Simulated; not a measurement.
# SrLi2, a composed functional: a self-consistent calculation at fixed positions

Program: an electronic-structure code (development build), plane waves with its own PAW datasets. The cell is a known structure type with other elements put in, at an estimated volume. It was generated, and needn't be a real material.

## Input

Lengths are in Å, energies in eV and positions fractional. Keys for the starting density, mixing and convergence are left out.

```yaml
crystal:
  lattice:
    - [0.0, 3.094477, 3.094477]
    - [3.094477, 0.0, 3.094477]
    - [3.094477, 3.094477, 0.0]
  atoms:
    - { symbol: Sr, position: [0.0, 0.0, 0.0] }
    - { symbol: Li, position: [0.25, 0.25, 0.25] }
    - { symbol: Li, position: [0.75, 0.75, 0.75] }
kpoints:
  mp_grid: { grid: [3, 3, 3], shift: [0, 0, 0] }
magnetization:
  spin_polarized: false
scf:
  occupations: { method: cold, width: 0.0108 }
hamiltonian:
  pseudopotentials: { kind: paw }
  xc: { exchange: pbesol, correlation: pbesol, exx: { coeff: 0.309 } }
basis:
  ecutwfc: 420
```

## Result

The hybrid ran on the mesh above. Its free energy and density were then corrected to a 5×5×5 mesh, by adding the change that a PBEsol run showed between the two meshes.

- Free energy: -3916.9255 eV per cell, -1305.6418 eV per atom (its zero depends on the PAW datasets)
- Valence electrons: 16
- k-points at the start of the run: 4
- Spin: not polarised

Electrons near each atom are the smooth valence density's integral over a sphere (radii in Å: Sr 1.40, Li 1.40). The spheres may overlap, only waves up to 11 Å⁻¹ are summed, and the values aren't ionic charges.

| Atom | Electrons |
|---|---|
| Sr 1 | 8.23 |
| Li 2 | 2.86 |
| Li 3 | 2.86 |

Long-wave Fourier components of the smooth valence density, as its integral over the cell times exp(-iG·r), in electrons:

| h k l | d, Å | Re | Im |
|---|---|---|---|
| 0 0 1 | 3.573 | 5.38 | 0.00 |
| 0 1 0 | 3.573 | 5.38 | 0.00 |
| 1 0 0 | 3.573 | 5.38 | 0.00 |
| 1 1 1 | 3.573 | 5.38 | 0.00 |
| 0 1 1 | 3.095 | 1.14 | 0.00 |
| 1 0 1 | 3.095 | 1.14 | 0.00 |
| 1 1 0 | 3.095 | 1.14 | 0.00 |
| 0 1 -1 | 2.188 | 5.93 | 0.00 |
| 1 0 -1 | 2.188 | 5.93 | 0.00 |
| 1 1 2 | 2.188 | 5.93 | 0.00 |
| 1 2 1 | 2.188 | 5.93 | 0.00 |
| 1 -1 0 | 2.188 | 5.93 | 0.00 |
| 2 1 1 | 2.188 | 5.93 | 0.00 |
| 0 1 2 | 1.866 | 1.91 | 0.00 |

A later search on this cell and these settings reached a state 15 meV per atom lower, so the state above isn't the ground state.
